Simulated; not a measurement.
# Ti4O6, r2SCAN: a self-consistent calculation at fixed positions

Program: an electronic-structure code (development build), plane waves with its own PAW datasets. The cell is strained, with displaced atoms. It was generated, and needn't be a real material.

## Input

Lengths are in Å, energies in eV and positions fractional. Keys for the starting density, mixing and convergence are left out.

```yaml
crystal:
  lattice:
    - [5.33432394, -0.00225525, 0.00232098]
    - [2.91665668, 4.46252314, 0.00180953]
    - [2.91969409, 1.57783292, 4.17617118]
  atoms:
    - { symbol: Ti, position: [0.08944968, 0.10342951, 0.1027047] }
    - { symbol: Ti, position: [0.39329272, 0.40033903, 0.40403094] }
    - { symbol: Ti, position: [0.90029878, 0.90371665, 0.8994121] }
    - { symbol: Ti, position: [0.59751727, 0.60211952, 0.59756359] }
    - { symbol: O, position: [0.69808949, 0.79581199, 0.25417546] }
    - { symbol: O, position: [0.25161796, 0.70444884, 0.79322444] }
    - { symbol: O, position: [0.79873042, 0.2525194, 0.6948626] }
    - { symbol: O, position: [0.30458735, 0.19718229, 0.75155023] }
    - { symbol: O, position: [0.74852398, 0.29851428, 0.2016342] }
    - { symbol: O, position: [0.1984969, 0.75397707, 0.29795076] }
kpoints:
  mp_grid: { grid: [4, 4, 4], shift: [0.0, 0.5, 0.0] }
magnetization:
  spin_polarized: false
scf:
  occupations: { method: fermi_dirac, width: 0.0621 }
  lower_state_search: "off"
hamiltonian:
  pseudopotentials: { kind: paw }
  xc: r2scan
basis:
  ecutwfc: 500
```

## Result

- Free energy: -13407.8274 eV per cell, -1340.7827 eV per atom (its zero depends on the PAW datasets)
- Energy extrapolated to zero smearing: -13407.8223 eV per cell
- Valence electrons: 84
- k-points at the start of the run: 32
- Spin: not polarised

Electrons near each atom are the smooth valence density's integral over a sphere (radii in Å: Ti 1.40, O 0.95). The spheres may overlap, only waves up to 11 Å⁻¹ are summed, and the values aren't ionic charges.

| Atom | Electrons |
|---|---|
| Ti 1 | 16.22 |
| Ti 2 | 15.95 |
| Ti 3 | 15.91 |
| Ti 4 | 16.37 |
| O 5 | 6.54 |
| O 6 | 6.54 |
| O 7 | 6.51 |
| O 8 | 6.49 |
| O 9 | 6.55 |
| O 10 | 6.50 |

Long-wave Fourier components of the smooth valence density, as its integral over the cell times exp(-iG·r), in electrons:

| h k l | d, Å | Re | Im |
|---|---|---|---|
| 1 1 1 | 4.456 | 0.11 | 0.08 |
| 1 0 0 | 4.177 | 0.20 | 0.11 |
| 0 1 0 | 4.175 | 0.27 | -0.12 |
| 0 0 1 | 4.175 | -0.77 | -0.05 |
| 1 0 1 | 3.675 | 20.1 | -0.16 |
| 0 1 1 | 3.672 | 19.6 | -0.23 |
| 1 1 0 | 3.670 | 19.9 | -0.20 |
| 2 1 1 | 2.661 | -28.5 | -0.86 |
| 1 1 2 | 2.661 | -28.7 | -0.74 |
| 1 2 1 | 2.659 | -28.9 | -0.11 |
| 1 -1 0 | 2.539 | 17.0 | 0.69 |
| 1 0 -1 | 2.537 | 17.0 | 0.90 |
| 0 1 -1 | 2.537 | 17.3 | -0.40 |
| 2 1 2 | 2.285 | -0.11 | 0.26 |

This state isn't known to be the ground state.
